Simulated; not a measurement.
# F12Bi2Ag, a composed functional: a self-consistent calculation at fixed positions

Program: an electronic-structure code (development build), plane waves with its own PAW datasets. The cell is disordered. It was generated, and needn't be a real material.

## Input

Lengths are in Å, energies in eV and positions fractional. Keys for the starting density, mixing and convergence are left out.

```yaml
crystal:
  lattice:
    - [6.578994, 0.176095, 0.023815]
    - [0.87435, 6.521381, 0.2634]
    - [-0.724178, 0.681002, 5.7394]
  atoms:
    - { symbol: F, position: [0.819712, 0.907791, 0.741108] }
    - { symbol: F, position: [0.42183, 0.546516, 0.521386] }
    - { symbol: F, position: [0.032843, 0.787856, 0.52646] }
    - { symbol: F, position: [0.042525, 0.462527, 0.632587] }
    - { symbol: F, position: [0.805795, 0.231733, 0.406714] }
    - { symbol: F, position: [0.341323, 0.860392, 0.34545] }
    - { symbol: F, position: [0.941267, 0.18464, 0.76625] }
    - { symbol: F, position: [0.289839, 0.357759, 0.297065] }
    - { symbol: Bi, position: [0.364667, 0.811766, 0.868529] }
    - { symbol: Bi, position: [0.560476, 0.26701, 0.957483] }
    - { symbol: F, position: [0.720757, 0.586408, 0.67449] }
    - { symbol: F, position: [0.663256, 0.875037, 0.41159] }
    - { symbol: F, position: [0.973829, 0.033489, 0.120795] }
    - { symbol: F, position: [0.123785, 0.084716, 0.461052] }
    - { symbol: Ag, position: [0.888571, 0.604626, 0.148962] }
kpoints:
  mp_grid: { grid: [3, 3, 3], shift: [0.5, 0.5, 0.5] }
magnetization:
  spin_polarized: false
scf:
  occupations: { method: fermi_dirac }
  lower_state_search: "off"
hamiltonian:
  pseudopotentials: { kind: paw }
  xc: { exchange: slater, correlation: vwn5 }
basis:
  ecutwfc: 420
```

## Result

- Free energy: -41124.5033 eV per cell, -2741.6336 eV per atom (its zero depends on the PAW datasets)
- Energy extrapolated to zero smearing: -41124.1911 eV per cell
- Valence electrons: 133
- k-points at the start of the run: 14
- Spin: not polarised

Electrons near each atom are the smooth valence density's integral over a sphere (radii in Å: F 0.96, Bi 1.40, Ag 1.40). The spheres may overlap, only waves up to 11 Å⁻¹ are summed, and the values aren't ionic charges.

| Atom | Electrons |
|---|---|
| F 1 | 6.41 |
| F 2 | 6.42 |
| F 3 | 6.38 |
| F 4 | 6.37 |
| F 5 | 6.41 |
| F 6 | 6.41 |
| F 7 | 6.37 |
| F 8 | 6.44 |
| Bi 9 | 12.26 |
| Bi 10 | 12.26 |
| F 11 | 6.42 |
| F 12 | 6.39 |
| F 13 | 6.42 |
| F 14 | 6.35 |
| Ag 15 | 17.56 |

Long-wave Fourier components of the smooth valence density, as its integral over the cell times exp(-iG·r), in electrons:

| h k l | d, Å | Re | Im |
|---|---|---|---|
| 1 0 0 | 6.431 | 13.2 | 11.4 |
| 0 1 0 | 6.417 | -1.15 | 10.5 |
| 0 0 1 | 5.709 | -9.15 | -0.88 |
| 1 1 0 | 5.012 | 4.23 | -5.14 |
| 0 1 1 | 4.652 | -2.02 | -2.10 |
| 1 0 -1 | 4.609 | -4.17 | 12.8 |
| 1 -1 0 | 4.184 | 0.50 | -3.88 |
| 1 0 1 | 3.995 | -9.87 | 1.79 |
| 0 1 -1 | 3.961 | 0.29 | -6.56 |
| 1 1 1 | 3.793 | 2.55 | 15.6 |
| 1 -1 -1 | 3.746 | 0.81 | -14.6 |
| 1 1 -1 | 3.740 | -5.24 | -7.15 |
| 2 0 0 | 3.215 | 6.68 | 23.7 |
| 0 2 0 | 3.208 | -4.61 | 1.01 |

This state isn't known to be the ground state.
